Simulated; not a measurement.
# Ni4As4O12, PBE +U: a self-consistent calculation at fixed positions

Program: an electronic-structure code (development build), plane waves with its own PAW datasets. The cell is a known structure type with other elements put in, at an estimated volume. It was generated, and needn't be a real material.

## Input

Lengths are in Å, energies in eV and positions fractional. Keys for the starting density, mixing and convergence are left out.

```yaml
crystal:
  lattice:
    - [5.01415097, 0.0, 0.0]
    - [-5.01415097, 8.68476548, 0.0]
    - [-2.50707549, 1.44745762, 5.34029911]
  atoms:
    - { symbol: Ni, position: [0.0, 0.0, 0.0], spin: 2.0 }
    - { symbol: Ni, position: [0.0, 0.5, 0.0], spin: 2.0 }
    - { symbol: Ni, position: [0.5, 0.25, 0.5], spin: 2.0 }
    - { symbol: Ni, position: [0.5, 0.75, 0.5], spin: 2.0 }
    - { symbol: As, position: [0.25, 0.375, 0.75] }
    - { symbol: As, position: [0.25, 0.875, 0.75] }
    - { symbol: As, position: [0.75, 0.125, 0.25] }
    - { symbol: As, position: [0.75, 0.625, 0.25] }
    - { symbol: O, position: [0.9701, 0.23505, 0.75] }
    - { symbol: O, position: [0.9701, 0.73505, 0.75] }
    - { symbol: O, position: [0.5299, 0.375, 0.75] }
    - { symbol: O, position: [0.5299, 0.875, 0.75] }
    - { symbol: O, position: [0.25, 0.01495, 0.75] }
    - { symbol: O, position: [0.25, 0.51495, 0.75] }
    - { symbol: O, position: [0.0299, 0.26495, 0.25] }
    - { symbol: O, position: [0.0299, 0.76495, 0.25] }
    - { symbol: O, position: [0.4701, 0.125, 0.25] }
    - { symbol: O, position: [0.4701, 0.625, 0.25] }
    - { symbol: O, position: [0.75, 0.48505, 0.25] }
    - { symbol: O, position: [0.75, 0.98505, 0.25] }
kpoints:
  mp_grid: { grid: [4, 2, 4], shift: [0.0, 0.0, 0.5] }
magnetization:
  spin_polarized: true
scf:
  occupations: { method: fermi_dirac, width: 0.0705 }
hamiltonian:
  pseudopotentials: { kind: paw }
  xc: pbe
  hubbard:
    projectors: all-electron-ortho-atomic
    sites: [{ species: Ni, l: d, u_eff: 3.49 }]
basis:
  ecutwfc: 420
```

## Result

- Free energy: -49542.0596 eV per cell, -2477.1030 eV per atom (its zero depends on the PAW datasets)
- Energy extrapolated to zero smearing: -49542.0432 eV per cell
- Valence electrons: 204
- k-points at the start of the run: 10
- Spin: collinear

Electrons near each atom are the smooth valence density's integral over a sphere (radii in Å: Ni 1.38, As 1.40, O 0.95). The spheres may overlap, only waves up to 11 Å⁻¹ are summed, and the values aren't ionic charges. The spin moments are the program's own, from other spheres that don't overlap.

| Atom | Electrons | Spin moment, μB |
|---|---|---|
| Ni 1 | 17.23 | 0.97 |
| Ni 2 | 17.23 | 0.97 |
| Ni 3 | 17.23 | 0.97 |
| Ni 4 | 17.23 | 0.97 |
| As 5 | 20.33 | 0.00 |
| As 6 | 20.33 | 0.00 |
| As 7 | 20.33 | 0.00 |
| As 8 | 20.33 | 0.00 |
| O 9 | 6.28 | 0.01 |
| O 10 | 6.28 | 0.01 |
| O 11 | 6.28 | 0.01 |
| O 12 | 6.28 | 0.01 |
| O 13 | 6.28 | 0.01 |
| O 14 | 6.28 | 0.01 |
| O 15 | 6.28 | 0.01 |
| O 16 | 6.28 | 0.01 |
| O 17 | 6.28 | 0.01 |
| O 18 | 6.28 | 0.01 |
| O 19 | 6.28 | 0.01 |
| O 20 | 6.28 | 0.01 |

Long-wave Fourier components of the smooth valence density, as its integral over the cell times exp(-iG·r), in electrons:

| h k l | d, Å | Re | Im |
|---|---|---|---|
| 1 0 0 | 4.191 | -0.06 | 0.00 |
| 1 -2 -1 | 4.191 | 0.06 | 0.00 |
| 1 -2 0 | 3.817 | 2.68 | 0.00 |
| 1 0 -1 | 3.817 | 2.68 | 0.00 |
| 0 2 1 | 3.817 | 2.59 | 0.00 |
| 0 2 -1 | 2.944 | 104 | 0.00 |
| 1 0 1 | 2.944 | 104 | 0.00 |
| 1 -2 -2 | 2.944 | 104 | 0.00 |
| 0 0 2 | 2.670 | -35.6 | 0.00 |
| 1 -2 1 | 2.578 | -0.20 | 0.00 |
| 1 0 -2 | 2.578 | 0.20 | 0.00 |
| 1 2 0 | 2.507 | 63.6 | 0.00 |
| 1 -4 -1 | 2.507 | 63.6 | 0.00 |
| 2 -2 -1 | 2.507 | 63.9 | 0.00 |

This state isn't known to be the ground state.
